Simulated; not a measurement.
# Au2Ag2Te8, PBE: a self-consistent calculation at fixed positions

Program: an electronic-structure code (development build), plane waves with its own PAW datasets. The cell is a slab in vacuum. It was generated, and needn't be a real material.

## Input

Lengths are in Å, energies in eV and positions fractional. Keys for the starting density, mixing and convergence are left out.

```yaml
crystal:
  lattice:
    - [10.256054, 0.0, 0.0]
    - [2.92242, -8.257976, 0.0]
    - [0.0, 0.0, 20.73612804]
  atoms:
    - { symbol: Au, position: [0.930679, 0.982826, 0.44188906] }
    - { symbol: Au, position: [0.333751, 0.551754, 0.52753085] }
    - { symbol: Ag, position: [0.045238, 0.333905, 0.58820988] }
    - { symbol: Ag, position: [0.640576, 0.808948, 0.48991448] }
    - { symbol: Te, position: [0.501839, 0.096608, 0.5701241] }
    - { symbol: Te, position: [0.809202, 0.489299, 0.40991259] }
    - { symbol: Te, position: [0.154608, 0.058929, 0.50686936] }
    - { symbol: Te, position: [0.101823, 0.534367, 0.46653193] }
    - { symbol: Te, position: [0.812512, 0.297592, 0.540949] }
    - { symbol: Te, position: [0.465977, 0.28172, 0.47470242] }
    - { symbol: Te, position: [0.915233, 0.808446, 0.55186644] }
    - { symbol: Te, position: [0.189452, 0.849734, 0.59008741] }
kpoints:
  mp_grid: { grid: [2, 2, 1], shift: [0.0, 0.0, 0.0] }
magnetization:
  spin_polarized: false
scf:
  occupations: { method: fermi_dirac, width: 0.0843 }
  lower_state_search: "off"
hamiltonian:
  pseudopotentials: { kind: paw }
  xc: pbe
efield:
  axis: 3
  dipole_correction: true
  amplitude: 0.077
basis:
  ecutwfc: 420
```

## Result

- Free energy: -97312.7988 eV per cell, -8109.3999 eV per atom (its zero depends on the PAW datasets)
- Energy extrapolated to zero smearing: -97312.7114 eV per cell
- Valence electrons: 204
- k-points at the start of the run: 4
- Spin: not polarised

Electrons near each atom are the smooth valence density's integral over a sphere (radii in Å: Au 1.40, Ag 1.40, Te 1.40). The spheres may overlap, only waves up to 11 Å⁻¹ are summed, and the values aren't ionic charges.

| Atom | Electrons |
|---|---|
| Au 1 | 17.66 |
| Au 2 | 17.82 |
| Ag 3 | 17.92 |
| Ag 4 | 17.81 |
| Te 5 | 14.11 |
| Te 6 | 13.87 |
| Te 7 | 14.16 |
| Te 8 | 13.92 |
| Te 9 | 13.92 |
| Te 10 | 14.18 |
| Te 11 | 13.94 |
| Te 12 | 14.16 |

Long-wave Fourier components of the smooth valence density, as its integral over the cell times exp(-iG·r), in electrons:

| h k l | d, Å | Re | Im |
|---|---|---|---|
| 0 0 1 | 20.736 | -189 | 15.8 |
| 0 0 2 | 10.368 | 148 | -26.7 |
| 1 0 0 | 9.668 | 33.7 | -1.75 |
| 1 0 1 | 8.763 | -12.9 | 3.74 |
| 1 0 -1 | 8.763 | -44.4 | 0.07 |
| 0 1 0 | 8.258 | 1.68 | -5.64 |
| 0 1 1 | 7.672 | 1.29 | 12.4 |
| 0 1 -1 | 7.672 | -5.42 | -3.33 |
| 1 1 0 | 7.669 | -1.20 | 10.3 |
| 1 1 1 | 7.192 | 2.07 | -12.0 |
| 1 1 -1 | 7.192 | -0.25 | -12.5 |
| 1 0 2 | 7.071 | -10.3 | -4.91 |
| 1 0 -2 | 7.071 | 40.6 | 0.14 |
| 0 0 3 | 6.912 | -94.6 | 29.7 |

This state isn't known to be the ground state.
